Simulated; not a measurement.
# BiNiCs2Br6, a composed functional: a self-consistent calculation at fixed positions

Program: an electronic-structure code (development build), plane waves with its own PAW datasets. The cell is a known structure type with other elements put in, at an estimated volume. It was generated, and needn't be a real material.

## Input

Lengths are in Å, energies in eV and positions fractional. Keys for the starting density, mixing and convergence are left out.

```yaml
crystal:
  lattice:
    - [0.0, 5.517309, 5.517309]
    - [5.517309, 0.0, 5.517309]
    - [5.517309, 5.517309, 0.0]
  atoms:
    - { symbol: Bi, position: [0.0, 0.0, 0.0] }
    - { symbol: Ni, position: [0.5, 0.5, 0.5] }
    - { symbol: Cs, position: [0.25, 0.25, 0.25] }
    - { symbol: Cs, position: [0.75, 0.75, 0.75] }
    - { symbol: Br, position: [0.25055, 0.74945, 0.25055] }
    - { symbol: Br, position: [0.25055, 0.74945, 0.74945] }
    - { symbol: Br, position: [0.74945, 0.25055, 0.74945] }
    - { symbol: Br, position: [0.74945, 0.25055, 0.25055] }
    - { symbol: Br, position: [0.25055, 0.25055, 0.74945] }
    - { symbol: Br, position: [0.74945, 0.74945, 0.25055] }
kpoints:
  mp_grid: { grid: [2, 2, 2], shift: [0, 0, 0] }
magnetization:
  spin_polarized: false
scf:
  occupations: { method: fermi_dirac }
hamiltonian:
  pseudopotentials: { kind: paw }
  xc: { preset: r2scan0, exx: 0.311 }
basis:
  ecutwfc: 500
```

## Result

The hybrid ran on the mesh above. Its free energy and density were then corrected to a 3×3×3 mesh, by adding the change that an r2SCAN run showed between the two meshes.

- Free energy: -46386.2268 eV per cell, -4638.6227 eV per atom (its zero depends on the PAW datasets)
- Valence electrons: 93
- k-points at the start of the run: 3
- Spin: not polarised

Electrons near each atom are the smooth valence density's integral over a sphere (radii in Å: Bi 1.40, Ni 1.38, Cs 1.40, Br 1.40). The spheres may overlap, only waves up to 11 Å⁻¹ are summed, and the values aren't ionic charges.

| Atom | Electrons |
|---|---|
| Bi 1 | 12.63 |
| Ni 2 | 17.07 |
| Cs 3 | 6.66 |
| Cs 4 | 6.66 |
| Br 5 | 6.12 |
| Br 6 | 6.12 |
| Br 7 | 6.12 |
| Br 8 | 6.12 |
| Br 9 | 6.12 |
| Br 10 | 6.12 |

Long-wave Fourier components of the smooth valence density, as its integral over the cell times exp(-iG·r), in electrons:

| h k l | d, Å | Re | Im |
|---|---|---|---|
| 0 0 1 | 6.371 | -4.36 | 0.00 |
| 0 1 0 | 6.371 | -4.36 | 0.00 |
| 1 0 0 | 6.371 | -4.36 | 0.00 |
| 1 1 1 | 6.371 | -4.36 | 0.00 |
| 0 1 1 | 5.517 | 26.7 | 0.00 |
| 1 0 1 | 5.517 | 26.7 | 0.00 |
| 1 1 0 | 5.517 | 26.7 | 0.00 |
| 0 1 -1 | 3.901 | 25.4 | 0.00 |
| 1 0 -1 | 3.901 | 25.4 | 0.00 |
| 1 1 2 | 3.901 | 25.4 | 0.00 |
| 1 2 1 | 3.901 | 25.4 | 0.00 |
| 1 -1 0 | 3.901 | 25.4 | 0.00 |
| 2 1 1 | 3.901 | 25.4 | 0.00 |
| 0 1 2 | 3.327 | -5.63 | 0.00 |

This state isn't known to be the ground state.
